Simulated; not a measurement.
# O6Ti2Ba2, r2SCAN +U: a self-consistent calculation at fixed positions

Program: an electronic-structure code (development build), plane waves with its own PAW datasets. The cell matches entry 1542189 of the Crystallography Open Database, at 1.002 times its volume per atom.

## Input

Lengths are in Å, energies in eV and positions fractional. Keys for the starting density, mixing and convergence are left out.

```yaml
crystal:
  lattice:
    - [8.17159324, 0.0, 0.0]
    - [0.0, 4.08579662, 0.0]
    - [0.0, 0.0, 4.08579662]
  atoms:
    - { symbol: O, position: [0.0, 0.0, 0.5] }
    - { symbol: O, position: [0.5, 0.0, 0.5] }
    - { symbol: O, position: [0.25, 0.0, 0.0] }
    - { symbol: O, position: [0.75, 0.0, 0.0] }
    - { symbol: O, position: [0.0, 0.5, 0.0] }
    - { symbol: O, position: [0.5, 0.5, 0.0] }
    - { symbol: Ti, position: [0.25, 0.5, 0.5], spin: 1.0 }
    - { symbol: Ti, position: [0.75, 0.5, 0.5], spin: 1.0 }
    - { symbol: Ba, position: [0.0, 0.0, 0.0] }
    - { symbol: Ba, position: [0.5, 0.0, 0.0] }
kpoints:
  mp_grid: { grid: [3, 5, 5], shift: [0.0, 0.0, 0.0] }
magnetization:
  spin_polarized: true
scf:
  occupations: { method: fermi_dirac }
hamiltonian:
  pseudopotentials: { kind: paw }
  xc: r2scan
  hubbard:
    projectors: atomic
    sites: [{ species: Ti, l: d, u: 7.09, j: 0.44 }]
basis:
  ecutwfc: 500
```

## Result

- Free energy: -20328.6953 eV per cell, -2032.8695 eV per atom (its zero depends on the PAW datasets)
- Energy extrapolated to zero smearing: -20328.6336 eV per cell
- Valence electrons: 80
- k-points at the start of the run: 38 (the crystal's symmetry wasn't imposed)
- Spin: collinear
- Total spin moment of the cell: about 5.3 μB

Electrons near each atom are the smooth valence density's integral over a sphere (radii in Å: O 0.95, Ti 1.40, Ba 1.40). The spheres may overlap, only waves up to 11 Å⁻¹ are summed, and the values aren't ionic charges. The spin moments are the program's own, from other spheres that don't overlap.

| Atom | Electrons | Spin moment, μB |
|---|---|---|
| O 1 | 5.79 | 0.14 |
| O 2 | 5.79 | 0.14 |
| O 3 | 5.78 | 0.14 |
| O 4 | 5.78 | 0.14 |
| O 5 | 5.79 | 0.14 |
| O 6 | 5.79 | 0.14 |
| Ti 7 | 10.13 | 1.80 |
| Ti 8 | 10.13 | 1.80 |
| Ba 9 | 8.66 | 0.13 |
| Ba 10 | 8.66 | 0.13 |

Long-wave Fourier components of the smooth valence density, as its integral over the cell times exp(-iG·r), in electrons:

| h k l | d, Å | Re | Im |
|---|---|---|---|
| 0 0 1 | 4.086 | 4.22 | 0.00 |
| 0 1 0 | 4.086 | 4.22 | 0.00 |
| 2 0 0 | 4.086 | 4.26 | 0.00 |
| 0 1 1 | 2.889 | 11.6 | 0.00 |
| 0 1 -1 | 2.889 | 11.6 | 0.00 |
| 2 0 1 | 2.889 | 11.6 | 0.00 |
| 2 0 -1 | 2.889 | 11.6 | 0.00 |
| 2 1 0 | 2.889 | 11.6 | 0.00 |
| 2 -1 0 | 2.889 | 11.6 | 0.00 |
| 2 1 1 | 2.359 | -30.3 | 0.00 |
| 2 1 -1 | 2.359 | -30.3 | 0.00 |
| 2 -1 1 | 2.359 | -30.3 | 0.00 |
| 2 -1 -1 | 2.359 | -30.3 | 0.00 |
| 0 0 2 | 2.043 | 31.4 | 0.00 |

This state isn't known to be the ground state.
